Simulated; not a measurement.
# Lu2Mo2O8, a composed functional: a self-consistent calculation at fixed positions

Program: an electronic-structure code (development build), plane waves with its own PAW datasets. The cell is a known structure type with other elements put in, at an estimated volume. It was generated, and needn't be a real material.

## Input

Lengths are in Å, energies in eV and positions fractional. Keys for the starting density, mixing and convergence are left out.

```yaml
crystal:
  lattice:
    - [0.0, 5.267784, 0.0]
    - [5.267784, 0.0, 0.0]
    - [2.633892, 2.633892, -5.762584]
  atoms:
    - { symbol: Lu, position: [0.875, 0.625, 0.75] }
    - { symbol: Lu, position: [0.125, 0.375, 0.25] }
    - { symbol: Mo, position: [0.375, 0.125, 0.75] }
    - { symbol: Mo, position: [0.625, 0.875, 0.25] }
    - { symbol: O, position: [0.2158, 0.3579, 0.5822] }
    - { symbol: O, position: [0.8579, 0.202, 0.0822] }
    - { symbol: O, position: [0.702, 0.0599, 0.5822] }
    - { symbol: O, position: [0.5599, 0.7158, 0.0822] }
    - { symbol: O, position: [0.7842, 0.6421, 0.4178] }
    - { symbol: O, position: [0.1421, 0.798, 0.9178] }
    - { symbol: O, position: [0.298, 0.9401, 0.4178] }
    - { symbol: O, position: [0.4401, 0.2842, 0.9178] }
kpoints:
  mp_grid: { grid: [4, 4, 3], shift: [0.0, 0.0, 0.5] }
magnetization:
  spin_polarized: false
scf:
  occupations: { method: fermi_dirac }
  lower_state_search: "off"
hamiltonian:
  pseudopotentials: { kind: paw }
  xc: { exchange: { slater: 0.66, rpw86: 0.34 }, correlation: lda }
basis:
  ecutwfc: 420
```

## Result

- Free energy: -43597.4416 eV per cell, -3633.1201 eV per atom (its zero depends on the PAW datasets)
- Energy extrapolated to zero smearing: -43597.3001 eV per cell
- Valence electrons: 126
- k-points at the start of the run: 26
- Spin: not polarised

Electrons near each atom are the smooth valence density's integral over a sphere (radii in Å: Lu 1.40, Mo 1.40, O 0.95). The spheres may overlap, only waves up to 11 Å⁻¹ are summed, and the values aren't ionic charges.

| Atom | Electrons |
|---|---|
| Lu 1 | 22.66 |
| Lu 2 | 22.66 |
| Mo 3 | 14.32 |
| Mo 4 | 14.32 |
| O 5 | 5.76 |
| O 6 | 5.76 |
| O 7 | 5.76 |
| O 8 | 5.76 |
| O 9 | 5.76 |
| O 10 | 5.76 |
| O 11 | 5.76 |
| O 12 | 5.76 |

Long-wave Fourier components of the smooth valence density, as its integral over the cell times exp(-iG·r), in electrons:

| h k l | d, Å | Re | Im |
|---|---|---|---|
| 0 1 0 | 4.791 | -10.4 | 0.00 |
| 0 1 1 | 4.791 | -10.4 | 0.00 |
| 1 0 0 | 4.791 | 10.4 | 0.00 |
| 1 0 1 | 4.791 | -10.4 | 0.00 |
| 1 1 0 | 3.128 | -51.3 | 0.00 |
| 1 1 2 | 3.128 | 51.3 | 0.00 |
| 1 -1 1 | 3.128 | 51.3 | 0.00 |
| 1 -1 -1 | 3.128 | -51.3 | 0.00 |
| 0 1 2 | 3.104 | 6.61 | 0.00 |
| 0 1 -1 | 3.104 | 6.61 | 0.00 |
| 1 0 2 | 3.104 | -6.61 | 0.00 |
| 1 0 -1 | 3.104 | 6.61 | 0.00 |
| 0 0 2 | 2.881 | -30.0 | 0.00 |
| 0 2 1 | 2.634 | 23.8 | 0.00 |

This state isn't known to be the ground state.
